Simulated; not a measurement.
# Cu2Rh4S8, PBE: a self-consistent calculation at fixed positions

Program: an electronic-structure code (development build), plane waves with its own PAW datasets. The cell is strained, with displaced atoms. It was generated, and needn't be a real material.

## Input

Lengths are in Å, energies in eV and positions fractional. Keys for the starting density, mixing and convergence are left out.

```yaml
crystal:
  lattice:
    - [-0.19062, 4.726072, 4.825166]
    - [5.036851, -0.299603, 4.934149]
    - [4.951008, 4.749212, -0.21376]
  atoms:
    - { symbol: Cu, position: [0.946973, 0.020479, 0.012949] }
    - { symbol: Cu, position: [0.311977, 0.256759, 0.215381] }
    - { symbol: Rh, position: [0.60774, 0.606342, 0.625039] }
    - { symbol: Rh, position: [0.09686, 0.651941, 0.661302] }
    - { symbol: Rh, position: [0.659324, 0.615454, 0.122] }
    - { symbol: Rh, position: [0.621549, 0.171985, 0.63725] }
    - { symbol: S, position: [0.416554, 0.383004, 0.339859] }
    - { symbol: S, position: [0.429553, 0.827463, 0.88399] }
    - { symbol: S, position: [0.350132, 0.40166, 0.887829] }
    - { symbol: S, position: [0.902934, 0.400374, 0.84476] }
    - { symbol: S, position: [0.821774, 0.419116, 0.396162] }
    - { symbol: S, position: [0.844897, 0.888135, 0.874491] }
    - { symbol: S, position: [0.416894, 0.859263, 0.353277] }
    - { symbol: S, position: [0.910745, 0.872851, 0.396289] }
kpoints:
  mp_grid: { grid: [3, 3, 3], shift: [0.0, 0.0, 0.5] }
magnetization:
  spin_polarized: false
scf:
  occupations: { method: fermi_dirac }
  lower_state_search: "off"
hamiltonian:
  pseudopotentials: { kind: paw }
  xc: pbe
basis:
  ecutwfc: 420
```

## Result

- Free energy: -46079.9702 eV per cell, -3291.4264 eV per atom (its zero depends on the PAW datasets)
- Energy extrapolated to zero smearing: -46079.8384 eV per cell
- Valence electrons: 154
- k-points at the start of the run: 14
- Spin: not polarised

Electrons near each atom are the smooth valence density's integral over a sphere (radii in Å: Cu 1.40, Rh 1.40, S 1.32). The spheres may overlap, only waves up to 11 Å⁻¹ are summed, and the values aren't ionic charges.

| Atom | Electrons |
|---|---|
| Cu 1 | 18.79 |
| Cu 2 | 19.35 |
| Rh 3 | 16.58 |
| Rh 4 | 16.54 |
| Rh 5 | 16.71 |
| Rh 6 | 16.32 |
| S 7 | 5.63 |
| S 8 | 5.32 |
| S 9 | 5.78 |
| S 10 | 5.44 |
| S 11 | 5.83 |
| S 12 | 5.73 |
| S 13 | 5.37 |
| S 14 | 5.33 |

Long-wave Fourier components of the smooth valence density, as its integral over the cell times exp(-iG·r), in electrons:

| h k l | d, Å | Re | Im |
|---|---|---|---|
| 0 1 0 | 5.949 | -11.0 | 1.75 |
| 0 0 1 | 5.812 | 4.11 | 5.49 |
| 1 0 0 | 5.769 | -10.9 | 15.9 |
| 1 1 1 | 5.483 | -10.6 | 6.82 |
| 0 1 1 | 5.082 | -0.04 | -6.55 |
| 1 1 0 | 4.978 | 5.65 | 10.6 |
| 1 0 1 | 4.874 | 1.74 | 7.51 |
| 1 -1 0 | 3.621 | 30.5 | -7.93 |
| 0 1 -1 | 3.604 | 30.7 | 0.08 |
| 1 0 -1 | 3.599 | 27.9 | -6.59 |
| 1 2 1 | 3.515 | 32.2 | -7.56 |
| 1 1 2 | 3.422 | 29.0 | -9.96 |
| 2 1 1 | 3.373 | 25.3 | -15.7 |
| 1 -1 -1 | 3.097 | 32.4 | 42.8 |

This state isn't known to be the ground state.
